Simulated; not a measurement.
# K2FeCl6Na, r2SCAN: a self-consistent calculation at fixed positions

Program: an electronic-structure code (development build), plane waves with its own PAW datasets. The cell is a known structure type with other elements put in, then strained and with its atoms displaced. It was generated, and needn't be a real material.

## Input

Lengths are in Å, energies in eV and positions fractional. Keys for the starting density, mixing and convergence are left out.

```yaml
crystal:
  lattice:
    - [-0.038613, 5.185013, 5.123963]
    - [5.131851, -0.057511, 5.142862]
    - [5.123464, 5.195523, -0.049124]
  atoms:
    - { symbol: K, position: [0.764376, 0.730652, 0.751383] }
    - { symbol: K, position: [0.269164, 0.225689, 0.240749] }
    - { symbol: Fe, position: [0.991952, 0.999228, 0.027742] }
    - { symbol: Cl, position: [0.762545, 0.754154, 0.255753] }
    - { symbol: Cl, position: [0.216342, 0.241264, 0.768829] }
    - { symbol: Cl, position: [0.214505, 0.762714, 0.787461] }
    - { symbol: Cl, position: [0.782406, 0.211862, 0.225488] }
    - { symbol: Cl, position: [0.777979, 0.246728, 0.758482] }
    - { symbol: Cl, position: [0.22966, 0.77472, 0.248793] }
    - { symbol: Na, position: [0.513234, 0.47176, 0.49275] }
kpoints:
  mp_grid: { grid: [3, 3, 3], shift: [0.0, 0.5, 0.0] }
magnetization:
  spin_polarized: false
scf:
  occupations: { method: gaussian, width: 0.1345 }
  lower_state_search: "off"
hamiltonian:
  pseudopotentials: { kind: paw }
  xc: r2scan
basis:
  ecutwfc: 500
```

## Result

- Free energy: -15575.6449 eV per cell, -1557.5645 eV per atom (its zero depends on the PAW datasets)
- Energy extrapolated to zero smearing: -15575.5835 eV per cell
- Valence electrons: 85
- k-points at the start of the run: 14
- Spin: not polarised

Electrons near each atom are the smooth valence density's integral over a sphere (radii in Å: K 1.40, Fe 1.40, Cl 1.28, Na 1.40). The spheres may overlap, only waves up to 11 Å⁻¹ are summed, and the values aren't ionic charges.

| Atom | Electrons |
|---|---|
| K 1 | 7.77 |
| K 2 | 7.77 |
| Fe 3 | 15.49 |
| Cl 4 | 6.20 |
| Cl 5 | 6.21 |
| Cl 6 | 6.18 |
| Cl 7 | 6.31 |
| Cl 8 | 6.19 |
| Cl 9 | 6.21 |
| Na 10 | 8.24 |

Long-wave Fourier components of the smooth valence density, as its integral over the cell times exp(-iG·r), in electrons:

| h k l | d, Å | Re | Im |
|---|---|---|---|
| 0 1 0 | 6.007 | 10.1 | -1.17 |
| 0 0 1 | 5.994 | 9.77 | -2.87 |
| 1 0 0 | 5.978 | 12.2 | 1.46 |
| 1 1 1 | 5.919 | 10.3 | -2.76 |
| 1 0 1 | 5.218 | 18.9 | -0.84 |
| 1 1 0 | 5.158 | 18.9 | 0.13 |
| 0 1 1 | 5.147 | 19.4 | -5.03 |
| 0 1 -1 | 3.693 | 21.9 | 5.15 |
| 1 -1 0 | 3.681 | 22.5 | -3.44 |
| 1 0 -1 | 3.654 | 22.6 | -1.34 |
| 1 1 2 | 3.648 | 22.0 | -0.85 |
| 2 1 1 | 3.644 | 22.8 | 0.08 |
| 1 2 1 | 3.632 | 22.0 | 0.22 |
| 1 -1 1 | 3.157 | 3.77 | -0.22 |

This state isn't known to be the ground state.
